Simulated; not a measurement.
# P2Sr2Ag2, a composed functional: a self-consistent calculation at fixed positions

Program: an electronic-structure code (development build), plane waves with its own PAW datasets. The cell is strained, with displaced atoms. It was generated, and needn't be a real material.

## Input

Lengths are in Å, energies in eV and positions fractional. Keys for the starting density, mixing and convergence are left out.

```yaml
crystal:
  lattice:
    - [4.369004, -0.016467, -0.023803]
    - [-2.198763, 3.844418, 0.024763]
    - [-0.044432, 0.027721, 8.279092]
  atoms:
    - { symbol: P, position: [0.371712, 0.6761, 0.251801] }
    - { symbol: P, position: [0.675723, 0.345198, 0.746387] }
    - { symbol: Sr, position: [0.01036, 0.003407, 0.999273] }
    - { symbol: Sr, position: [0.029305, 0.016263, 0.505223] }
    - { symbol: Ag, position: [0.331222, 0.655157, 0.738759] }
    - { symbol: Ag, position: [0.696069, 0.287346, 0.259691] }
kpoints:
  mp_grid: { grid: [5, 5, 2], shift: [0.5, 0.5, 0.5] }
magnetization:
  spin_polarized: false
scf:
  occupations: { method: fermi_dirac }
  lower_state_search: "off"
hamiltonian:
  pseudopotentials: { kind: paw }
  xc:
    exchange: { pbe: { weight: 1.0, kappa: 0.876, mu: 0.2128 } }
    correlation: pbe
basis:
  ecutwfc: 420
```

## Result

- Free energy: -23769.9702 eV per cell, -3961.6617 eV per atom (its zero depends on the PAW datasets)
- Energy extrapolated to zero smearing: -23769.9689 eV per cell
- Valence electrons: 68
- k-points at the start of the run: 25
- Spin: not polarised

Electrons near each atom are the smooth valence density's integral over a sphere (radii in Å: P 1.39, Sr 1.40, Ag 1.40). The spheres may overlap, only waves up to 11 Å⁻¹ are summed, and the values aren't ionic charges.

| Atom | Electrons |
|---|---|
| P 1 | 4.57 |
| P 2 | 4.55 |
| Sr 3 | 8.03 |
| Sr 4 | 8.07 |
| Ag 5 | 18.22 |
| Ag 6 | 18.24 |

Long-wave Fourier components of the smooth valence density, as the integral over the cell of the density times exp(-iG·r), in electrons:

| h k l | d, Å | Re | Im |
|---|---|---|---|
| 0 0 1 | 8.279 | -2.51 | 0.30 |
| 0 0 2 | 4.139 | -23.5 | -0.72 |
| 0 1 0 | 3.836 | -2.62 | -2.67 |
| 1 -1 0 | 3.809 | -9.28 | 4.58 |
| 1 0 0 | 3.784 | -3.48 | 0.04 |
| 0 1 1 | 3.489 | -20.0 | -4.18 |
| 1 -1 -1 | 3.477 | 16.6 | -5.46 |
| 0 1 -1 | 3.472 | 21.5 | 5.11 |
| 1 0 -1 | 3.450 | -20.3 | 2.04 |
| 1 -1 1 | 3.443 | -14.2 | 5.06 |
| 1 0 1 | 3.434 | 22.0 | -0.71 |
| 0 1 2 | 2.823 | 22.3 | 1.53 |
| 1 -1 -2 | 2.821 | 23.0 | -4.13 |
| 0 1 -2 | 2.804 | 16.7 | 0.73 |

This state isn't known to be the ground state.
